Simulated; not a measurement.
# Pt2S8Cs4Nb2, PBE: a self-consistent calculation at fixed positions

Program: an electronic-structure code (development build), plane waves with its own PAW datasets. The cell is a slab in vacuum. It was generated, and needn't be a real material.

## Input

Lengths are in Å, energies in eV and positions fractional. Keys for the starting density, mixing and convergence are left out.

```yaml
crystal:
  lattice:
    - [5.796199, 0.0, 0.0]
    - [-0.068002, 13.858694, 0.0]
    - [0.0, 0.0, 15.047783]
  atoms:
    - { symbol: Pt, position: [0.472561, 0.550199, 0.323858] }
    - { symbol: Pt, position: [0.71285, 0.057498, 0.323068] }
    - { symbol: S, position: [0.004827, 0.020802, 0.204048] }
    - { symbol: S, position: [0.428358, 0.92333, 0.354337] }
    - { symbol: S, position: [0.504047, 0.330135, 0.044944] }
    - { symbol: S, position: [0.433968, 0.178598, 0.286101] }
    - { symbol: S, position: [0.678666, 0.832801, 0.044288] }
    - { symbol: S, position: [0.757646, 0.679777, 0.287746] }
    - { symbol: S, position: [0.190204, 0.516492, 0.198549] }
    - { symbol: S, position: [0.757279, 0.423985, 0.3552] }
    - { symbol: Cs, position: [0.47148, 0.06736, 0.064811] }
    - { symbol: Cs, position: [0.968703, 0.286359, 0.175285] }
    - { symbol: Cs, position: [0.211998, 0.781338, 0.184059] }
    - { symbol: Cs, position: [0.72007, 0.565638, 0.064522] }
    - { symbol: Nb, position: [0.960718, 0.552608, 0.32388] }
    - { symbol: Nb, position: [0.214686, 0.051901, 0.323098] }
kpoints:
  mp_grid: { grid: [3, 2, 1], shift: [0.0, 0.0, 0.0] }
magnetization:
  spin_polarized: false
scf:
  occupations: { method: fermi_dirac }
  lower_state_search: "off"
hamiltonian:
  pseudopotentials: { kind: paw }
  xc: pbe
basis:
  ecutwfc: 420
```

## Result

- Free energy: -64056.5323 eV per cell, -4003.5333 eV per atom (its zero depends on the PAW datasets)
- Energy extrapolated to zero smearing: -64056.2229 eV per cell
- Valence electrons: 146
- k-points at the start of the run: 4
- Spin: not polarised

Electrons near each atom are the smooth valence density's integral over a sphere (radii in Å: Pt 1.40, S 1.32, Cs 1.40, Nb 1.40). The spheres may overlap, only waves up to 11 Å⁻¹ are summed, and the values aren't ionic charges.

| Atom | Electrons |
|---|---|
| Pt 1 | 16.86 |
| Pt 2 | 16.88 |
| S 3 | 5.44 |
| S 4 | 5.38 |
| S 5 | 5.02 |
| S 6 | 5.44 |
| S 7 | 5.01 |
| S 8 | 5.45 |
| S 9 | 5.31 |
| S 10 | 5.44 |
| Cs 11 | 6.68 |
| Cs 12 | 6.69 |
| Cs 13 | 6.69 |
| Cs 14 | 6.68 |
| Nb 15 | 11.65 |
| Nb 16 | 11.70 |

Long-wave Fourier components of the smooth valence density, as its integral over the cell times exp(-iG·r), in electrons:

| h k l | d, Å | Re | Im |
|---|---|---|---|
| 0 0 1 | 15.048 | 1.02 | -111 |
| 0 1 0 | 13.859 | -0.45 | -0.90 |
| 0 1 1 | 10.194 | -0.67 | -0.04 |
| 0 1 -1 | 10.194 | 0.53 | -0.54 |
| 0 0 2 | 7.524 | -44.7 | 25.8 |
| 0 2 0 | 6.929 | 43.2 | -30.8 |
| 0 1 2 | 6.612 | -0.52 | 0.12 |
| 0 1 -2 | 6.612 | -0.05 | -0.25 |
| 0 2 1 | 6.294 | -49.6 | -23.6 |
| 0 2 -1 | 6.294 | 9.39 | 49.1 |
| 1 0 0 | 5.796 | -15.3 | 10.7 |
| 1 0 1 | 5.409 | 1.74 | 5.91 |
| 1 0 -1 | 5.409 | -5.32 | -3.71 |
| 1 -1 0 | 5.357 | -3.40 | -6.38 |

This state isn't known to be the ground state.
